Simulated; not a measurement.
# Hg2Cl2, PBE: a self-consistent calculation at fixed positions

Program: an electronic-structure code (development build), plane waves with its own PAW datasets. The cell is strained, with displaced atoms. It was generated, and needn't be a real material.

## Input

Lengths are in Å, energies in eV and positions fractional. Keys for the starting density, mixing and convergence are left out.

```yaml
crystal:
  lattice:
    - [-0.001215, 4.529038, -0.063158]
    - [4.44276, -0.001215, -0.098019]
    - [2.340087, 2.340791, -5.547001]
  atoms:
    - { symbol: Hg, position: [0.094166, 0.143016, 0.781926] }
    - { symbol: Hg, position: [0.948071, 0.887326, 0.213903] }
    - { symbol: Cl, position: [0.304504, 0.324473, 0.334467] }
    - { symbol: Cl, position: [0.685626, 0.713072, 0.597321] }
kpoints:
  mp_grid: { grid: [4, 5, 4], shift: [0.5, 0.5, 0.5] }
magnetization:
  spin_polarized: false
scf:
  occupations: { method: fermi_dirac }
  lower_state_search: "off"
hamiltonian:
  pseudopotentials: { kind: paw }
  xc: pbe
basis:
  ecutwfc: 420
```

## Result

- Free energy: -29787.0034 eV per cell, -7446.7508 eV per atom (its zero depends on the PAW datasets)
- Energy extrapolated to zero smearing: -29787.0034 eV per cell
- Valence electrons: 54
- k-points at the start of the run: 40
- Spin: not polarised

Electrons near each atom are the smooth valence density's integral over a sphere (radii in Å: Hg 1.40, Cl 1.28). The spheres may overlap, only waves up to 11 Å⁻¹ are summed, and the values aren't ionic charges.

| Atom | Electrons |
|---|---|
| Hg 1 | 18.65 |
| Hg 2 | 18.91 |
| Cl 3 | 6.21 |
| Cl 4 | 6.43 |

Long-wave Fourier components of the smooth valence density, as the integral over the cell of the density times exp(-iG·r), in electrons:

| h k l | d, Å | Re | Im |
|---|---|---|---|
| 0 0 1 | 5.461 | -0.28 | -1.58 |
| 1 0 1 | 4.225 | 15.0 | -3.33 |
| 0 1 1 | 4.177 | 21.6 | -2.55 |
| 1 0 0 | 4.142 | 23.7 | -3.75 |
| 0 1 0 | 4.051 | 17.7 | -1.65 |
| 1 -1 0 | 3.172 | 32.0 | 0.20 |
| 1 1 1 | 3.168 | 32.8 | -4.58 |
| 0 1 2 | 2.878 | -1.75 | 2.53 |
| 1 0 2 | 2.877 | -9.27 | 4.45 |
| 1 1 2 | 2.803 | -0.71 | -1.86 |
| 1 0 -1 | 2.799 | 0.31 | -0.30 |
| 1 -1 -1 | 2.757 | 8.24 | -0.37 |
| 0 1 -1 | 2.756 | -7.28 | -0.52 |
| 0 0 2 | 2.730 | -21.2 | -0.71 |

This state isn't known to be the ground state.
